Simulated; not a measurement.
# Pr2Cr2Ge5Zn, r2SCAN: a self-consistent calculation at fixed positions

Program: an electronic-structure code (development build), plane waves with its own PAW datasets. The cell is a crystal's, with a point defect. It was generated, and needn't be a real material.

## Input

Lengths are in Å, energies in eV and positions fractional. Keys for the starting density, mixing and convergence are left out.

```yaml
crystal:
  lattice:
    - [3.227677, 5.204129, -0.037731]
    - [-3.003401, 5.074643, -0.062084]
    - [0.022617, -0.053521, 5.88932]
  atoms:
    - { symbol: Pr, position: [0.339645, 0.340533, 0.756473] }
    - { symbol: Pr, position: [0.678737, 0.657602, 0.243574] }
    - { symbol: Cr, position: [0.012996, 0.991367, 0.996218] }
    - { symbol: Cr, position: [0.991472, 0.002726, 0.505024] }
    - { symbol: Ge, position: [0.186663, 0.200514, 0.244275] }
    - { symbol: Ge, position: [0.813731, 0.376012, 0.742627] }
    - { symbol: Ge, position: [0.608044, 0.189126, 0.250724] }
    - { symbol: Zn, position: [0.806536, 0.807309, 0.737688] }
    - { symbol: Ge, position: [0.187886, 0.627677, 0.252226] }
    - { symbol: Ge, position: [0.375715, 0.810775, 0.753121] }
kpoints:
  mp_grid: { grid: [4, 4, 3], shift: [0.5, 0.0, 0.0] }
magnetization:
  spin_polarized: false
scf:
  occupations: { method: fermi_dirac }
  lower_state_search: standard
hamiltonian:
  pseudopotentials: { kind: paw }
  xc: r2scan
basis:
  ecutwfc: 500
```

## Result

- Free energy: -45503.2381 eV per cell, -4550.3238 eV per atom (its zero depends on the PAW datasets)
- Energy extrapolated to zero smearing: -45502.8437 eV per cell
- Valence electrons: 136
- k-points at the start of the run: 24
- Spin: not polarised

Electrons near each atom are the smooth valence density's integral over a sphere (radii in Å: Pr 1.40, Cr 1.40, Ge 1.40, Zn 1.40). The spheres may overlap, only waves up to 11 Å⁻¹ are summed, and the values aren't ionic charges.

| Atom | Electrons |
|---|---|
| Pr 1 | 10.43 |
| Pr 2 | 10.44 |
| Cr 3 | 13.52 |
| Cr 4 | 13.54 |
| Ge 5 | 13.17 |
| Ge 6 | 13.14 |
| Ge 7 | 13.10 |
| Zn 8 | 11.52 |
| Ge 9 | 13.18 |
| Ge 10 | 13.14 |

Long-wave Fourier components of the smooth valence density, as its integral over the cell times exp(-iG·r), in electrons:

| h k l | d, Å | Re | Im |
|---|---|---|---|
| 0 0 1 | 5.888 | -0.12 | -1.01 |
| 1 0 0 | 5.428 | 14.7 | -2.13 |
| 0 1 0 | 5.226 | 13.3 | -1.12 |
| 1 1 0 | 5.135 | 15.7 | -0.16 |
| 1 0 -1 | 3.997 | 10.6 | -2.80 |
| 1 0 1 | 3.986 | -12.3 | -3.36 |
| 0 1 -1 | 3.942 | 11.5 | -0.30 |
| 1 1 -1 | 3.907 | -14.5 | -4.55 |
| 0 1 1 | 3.877 | -11.5 | 0.70 |
| 1 1 1 | 3.834 | 14.1 | 1.82 |
| 1 -1 0 | 3.113 | 13.0 | -1.51 |
| 2 1 0 | 3.055 | 16.2 | -3.35 |
| 1 2 0 | 2.947 | 14.8 | 2.47 |
| 0 0 2 | 2.944 | -48.3 | -2.29 |

This state isn't known to be the ground state.
